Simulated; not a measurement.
# Cd5As3, HSE06: a self-consistent calculation at fixed positions

Program: an electronic-structure code (development build), plane waves with its own PAW datasets. The cell is a known structure type with other elements put in, then strained and with its atoms displaced. It was generated, and needn't be a real material.

## Input

Lengths are in Å, energies in eV and positions fractional. Keys for the starting density, mixing and convergence are left out.

```yaml
crystal:
  lattice:
    - [2.183741, 3.785292, -0.051349]
    - [-2.200588, 3.795019, 0.067493]
    - [-0.293904, -2.503279, 11.007174]
  atoms:
    - { symbol: Cd, position: [0.539476, 0.481901, 0.500895] }
    - { symbol: Cd, position: [0.140145, 0.019161, 0.291332] }
    - { symbol: Cd, position: [0.812581, 0.946066, 0.73028] }
    - { symbol: Cd, position: [0.284191, 0.304525, 0.87252] }
    - { symbol: Cd, position: [0.731726, 0.691951, 0.095821] }
    - { symbol: As, position: [0.150908, 0.28227, 0.65211] }
    - { symbol: As, position: [0.807682, 0.755962, 0.341296] }
    - { symbol: As, position: [0.976306, 0.041149, 0.988462] }
kpoints:
  mp_grid: { grid: [3, 3, 1], shift: [0, 0, 0] }
magnetization:
  spin_polarized: false
scf:
  occupations: { method: fermi_dirac }
hamiltonian:
  pseudopotentials: { kind: paw }
  xc: hse06
basis:
  ecutwfc: 420
```

## Result

The hybrid ran on the mesh above. Its free energy and density were then corrected to a 5×5×2 mesh, by adding the change that a PBE run showed between the two meshes.

- Free energy: -55861.8877 eV per cell, -6982.7360 eV per atom (its zero depends on the PAW datasets)
- Valence electrons: 145
- k-points at the start of the run: 5
- Spin: not polarised

Electrons near each atom are the smooth valence density's integral over a sphere (radii in Å: Cd 1.40, As 1.40). The spheres may overlap, only waves up to 11 Å⁻¹ are summed, and the values aren't ionic charges.

| Atom | Electrons |
|---|---|
| Cd 1 | 18.64 |
| Cd 2 | 18.85 |
| Cd 3 | 18.87 |
| Cd 4 | 18.87 |
| Cd 5 | 18.71 |
| As 6 | 14.28 |
| As 7 | 14.21 |
| As 8 | 14.11 |

Long-wave Fourier components of the smooth valence density, as its integral over the cell times exp(-iG·r), in electrons:

| h k l | d, Å | Re | Im |
|---|---|---|---|
| 0 0 1 | 11.000 | 0.90 | 4.24 |
| 0 0 2 | 5.500 | -5.73 | 6.82 |
| 0 1 0 | 3.795 | 13.1 | -1.34 |
| 1 1 -1 | 3.764 | 15.3 | 9.81 |
| 1 0 0 | 3.741 | 17.9 | 9.44 |
| 1 0 -1 | 3.726 | 2.66 | 3.05 |
| 1 1 0 | 3.697 | -11.9 | -0.07 |
| 0 0 3 | 3.667 | 19.6 | -3.76 |
| 0 1 -1 | 3.663 | -16.8 | 3.10 |
| 0 1 1 | 3.517 | 42.8 | -1.76 |
| 1 1 -2 | 3.439 | 33.2 | -14.6 |
| 1 0 1 | 3.383 | 22.3 | -1.13 |
| 1 0 -2 | 3.349 | -39.3 | 5.30 |
| 1 1 1 | 3.293 | -41.1 | -4.88 |

This state isn't known to be the ground state.
